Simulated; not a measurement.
# La2Se4V2O2, PBEsol: a self-consistent calculation at fixed positions

Program: an electronic-structure code (development build), plane waves with its own PAW datasets. The cell matches entry 7042686 of the Crystallography Open Database, at 1.018 times its volume per atom.

## Input

Lengths are in Å, energies in eV and positions fractional. Keys for the starting density, mixing and convergence are left out.

```yaml
crystal:
  lattice:
    - [5.89157649, 1.95466993, 0.0]
    - [5.89157649, -1.95466993, 0.0]
    - [0.02840175, 0.0, -8.48757454]
  atoms:
    - { symbol: La, position: [0.23032, 0.23032, 0.80207], spin: 0.0 }
    - { symbol: La, position: [0.76968, 0.76968, 0.19793], spin: 0.0 }
    - { symbol: Se, position: [0.95307, 0.95307, 0.80056], spin: 0.0 }
    - { symbol: Se, position: [0.04693, 0.04693, 0.19944], spin: 0.0 }
    - { symbol: Se, position: [0.64068, 0.64068, 0.53517], spin: 0.0 }
    - { symbol: Se, position: [0.35932, 0.35932, 0.46483], spin: 0.0 }
    - { symbol: V, position: [0.5, 0.5, 0.0], spin: 2.0 }
    - { symbol: V, position: [0.0, 0.0, 0.5], spin: 2.0 }
    - { symbol: O, position: [0.6629, 0.6629, 0.9418], spin: 0.0 }
    - { symbol: O, position: [0.3371, 0.3371, 0.0582], spin: 0.0 }
kpoints:
  mp_grid: { grid: [5, 5, 2], shift: [0.5, 0.5, 0.0] }
magnetization:
  spin_polarized: true
scf:
  occupations: { method: methfessel_paxton, width: 0.2214 }
hamiltonian:
  pseudopotentials: { kind: paw }
  xc: pbesol
basis:
  ecutwfc: 420
```

## Result

- Free energy: -40925.5620 eV per cell, -4092.5562 eV per atom (its zero depends on the PAW datasets)
- Energy extrapolated to zero smearing: -40925.5476 eV per cell
- Valence electrons: 124
- k-points at the start of the run: 18
- Spin: collinear
- Total spin moment of the cell: about 4.0 μB

Electrons near each atom are the smooth valence density's integral over a sphere (radii in Å: La 1.40, Se 1.40, V 1.40, O 0.95). The spheres may overlap, only waves up to 11 Å⁻¹ are summed, and the values aren't ionic charges. The spin moments are the program's own, from other spheres that don't overlap.

| Atom | Electrons | Spin moment, μB |
|---|---|---|
| La 1 | 8.20 | 0.02 |
| La 2 | 8.20 | 0.02 |
| Se 3 | 15.11 | -0.04 |
| Se 4 | 15.11 | -0.04 |
| Se 5 | 15.09 | -0.06 |
| Se 6 | 15.09 | -0.06 |
| V 7 | 12.32 | 1.44 |
| V 8 | 12.08 | 1.85 |
| O 9 | 5.67 | -0.01 |
| O 10 | 5.67 | -0.01 |

Long-wave Fourier components of the smooth valence density, as its integral over the cell times exp(-iG·r), in electrons:

| h k l | d, Å | Re | Im |
|---|---|---|---|
| 0 0 1 | 8.488 | -3.24 | 0.00 |
| 1 1 0 | 5.891 | 20.0 | 0.00 |
| 1 1 1 | 4.847 | 1.42 | 0.00 |
| 1 1 -1 | 4.832 | 4.95 | 0.00 |
| 0 0 2 | 4.244 | 20.6 | 0.00 |
| 0 1 0 | 3.711 | 4.03 | 0.00 |
| 1 0 0 | 3.711 | 4.03 | 0.00 |
| 1 1 2 | 3.449 | -8.22 | 0.00 |
| 1 1 -2 | 3.438 | 12.9 | 0.00 |
| 0 1 1 | 3.401 | -5.01 | 0.00 |
| 1 0 1 | 3.401 | -5.01 | 0.00 |
| 0 1 -1 | 3.398 | 3.65 | 0.00 |
| 1 0 -1 | 3.398 | 3.65 | 0.00 |
| 2 2 0 | 2.946 | 6.43 | 0.00 |

This state isn't known to be the ground state.
